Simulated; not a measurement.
# TaCuN2, PBE: a self-consistent calculation at fixed positions

Program: an electronic-structure code (development build), plane waves with its own PAW datasets. The cell is strained, with displaced atoms. It was generated, and needn't be a real material.

## Input

Lengths are in Å, energies in eV and positions fractional. Keys for the starting density, mixing and convergence are left out.

```yaml
crystal:
  lattice:
    - [3.277277, -0.083284, -0.054168]
    - [-1.710765, 2.716504, -0.008934]
    - [-0.052317, -1.860325, 6.081116]
  atoms:
    - { symbol: Ta, position: [0.475892, 0.987296, 0.481804] }
    - { symbol: Cu, position: [0.0096, 0.988303, 0.991351] }
    - { symbol: "N", position: [0.154927, 0.271351, 0.383317] }
    - { symbol: "N", position: [0.906062, 0.780884, 0.62942] }
kpoints:
  mp_grid: { grid: [7, 7, 3], shift: [0.5, 0.5, 0.0] }
magnetization:
  spin_polarized: false
scf:
  occupations: { method: fermi_dirac }
  lower_state_search: "off"
hamiltonian:
  pseudopotentials: { kind: paw }
  xc: pbe
basis:
  ecutwfc: 420
```

## Result

- Free energy: -17324.3174 eV per cell, -4331.0794 eV per atom (its zero depends on the PAW datasets)
- Energy extrapolated to zero smearing: -17324.3148 eV per cell
- Valence electrons: 42
- k-points at the start of the run: 74
- Spin: not polarised

Electrons near each atom are the smooth valence density's integral over a sphere (radii in Å: Ta 1.40, Cu 1.40, N 1.02). The spheres may overlap, only waves up to 11 Å⁻¹ are summed, and the values aren't ionic charges.

| Atom | Electrons |
|---|---|
| Ta 1 | 12.40 |
| Cu 2 | 18.10 |
| N 3 | 5.33 |
| N 4 | 5.10 |

Long-wave Fourier components of the smooth valence density, as its integral over the cell times exp(-iG·r), in electrons:

| h k l | d, Å | Re | Im |
|---|---|---|---|
| 0 0 1 | 6.053 | 0.40 | 0.06 |
| 0 0 2 | 3.026 | 21.1 | 3.09 |
| 1 -1 0 | 2.831 | 12.8 | -2.45 |
| 1 -1 1 | 2.715 | 19.2 | -0.05 |
| 1 0 0 | 2.680 | 12.5 | -2.60 |
| 0 1 -1 | 2.654 | 12.3 | -0.07 |
| 1 0 -1 | 2.643 | 19.0 | -1.29 |
| 0 1 0 | 2.544 | 18.7 | 1.33 |
| 1 -1 -1 | 2.436 | 12.1 | -2.68 |
| 0 1 -2 | 2.330 | 12.0 | -0.66 |
| 1 0 1 | 2.295 | 11.8 | 2.33 |
| 1 -1 2 | 2.230 | 4.79 | -1.22 |
| 1 0 -2 | 2.227 | 4.41 | -1.37 |
| 0 1 1 | 2.124 | 4.71 | 1.47 |

This state isn't known to be the ground state.
